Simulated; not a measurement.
# Se, a composed functional: a self-consistent calculation at fixed positions

Program: an electronic-structure code (development build), plane waves with its own PAW datasets. The system is an isolated atom, molecule or cluster in a periodic box.

## Input

Lengths are in Å, energies in eV and positions fractional. Keys for the starting density, mixing and convergence are left out.

```yaml
crystal:
  lattice:
    - [10.551625, 0.0, 0.0]
    - [0.0, 11.051345, 0.0]
    - [0.0, 0.0, 10.648549]
  atoms:
    - { symbol: Se, position: [0.5, 0.5, 0.5], spin: 2.0 }
kpoints:
  mp_grid: { grid: [1, 1, 1], shift: [0.0, 0.0, 0.0] }
magnetization:
  spin_polarized: true
scf:
  occupations: { method: gaussian, width: 0.0149 }
hamiltonian:
  pseudopotentials: { kind: paw }
  xc: { exchange: r2scan, correlation: pbesol }
basis:
  ecutwfc: 500
```

## Result

- Free energy: -5481.4581 eV per cell, -5481.4581 eV per atom (its zero depends on the PAW datasets)
- Energy extrapolated to zero smearing: -5481.4581 eV per cell
- Valence electrons: 16
- k-points at the start of the run: 1 (the crystal's symmetry wasn't imposed)
- Spin: collinear
- Total spin moment of the cell: about 2.0 μB

Electrons near each atom are the smooth valence density's integral over a sphere (radii in Å: Se 1.40). The spheres may overlap, only waves up to 11 Å⁻¹ are summed, and the values aren't ionic charges. The spin moments are the program's own, from other spheres that don't overlap.

| Atom | Electrons | Spin moment, μB |
|---|---|---|
| Se 1 | 14.50 | 2.00 |

Long-wave Fourier components of the smooth valence density, as its integral over the cell times exp(-iG·r), in electrons:

| h k l | d, Å | Re | Im |
|---|---|---|---|
| 0 1 0 | 11.051 | -15.4 | 0.00 |
| 0 0 1 | 10.649 | -15.4 | 0.00 |
| 1 0 0 | 10.552 | -15.4 | 0.00 |
| 0 1 1 | 7.668 | 14.8 | 0.00 |
| 0 1 -1 | 7.668 | 15.0 | 0.00 |
| 1 1 0 | 7.632 | 14.9 | 0.00 |
| 1 -1 0 | 7.632 | 14.9 | 0.00 |
| 1 0 1 | 7.495 | 14.9 | 0.00 |
| 1 0 -1 | 7.495 | 14.9 | 0.00 |
| 1 1 1 | 6.203 | -14.3 | 0.00 |
| 1 1 -1 | 6.203 | -14.4 | 0.00 |
| 1 -1 1 | 6.203 | -14.4 | 0.00 |
| 1 -1 -1 | 6.203 | -14.3 | 0.00 |
| 0 2 0 | 5.526 | 13.9 | 0.00 |

This state isn't known to be the ground state.
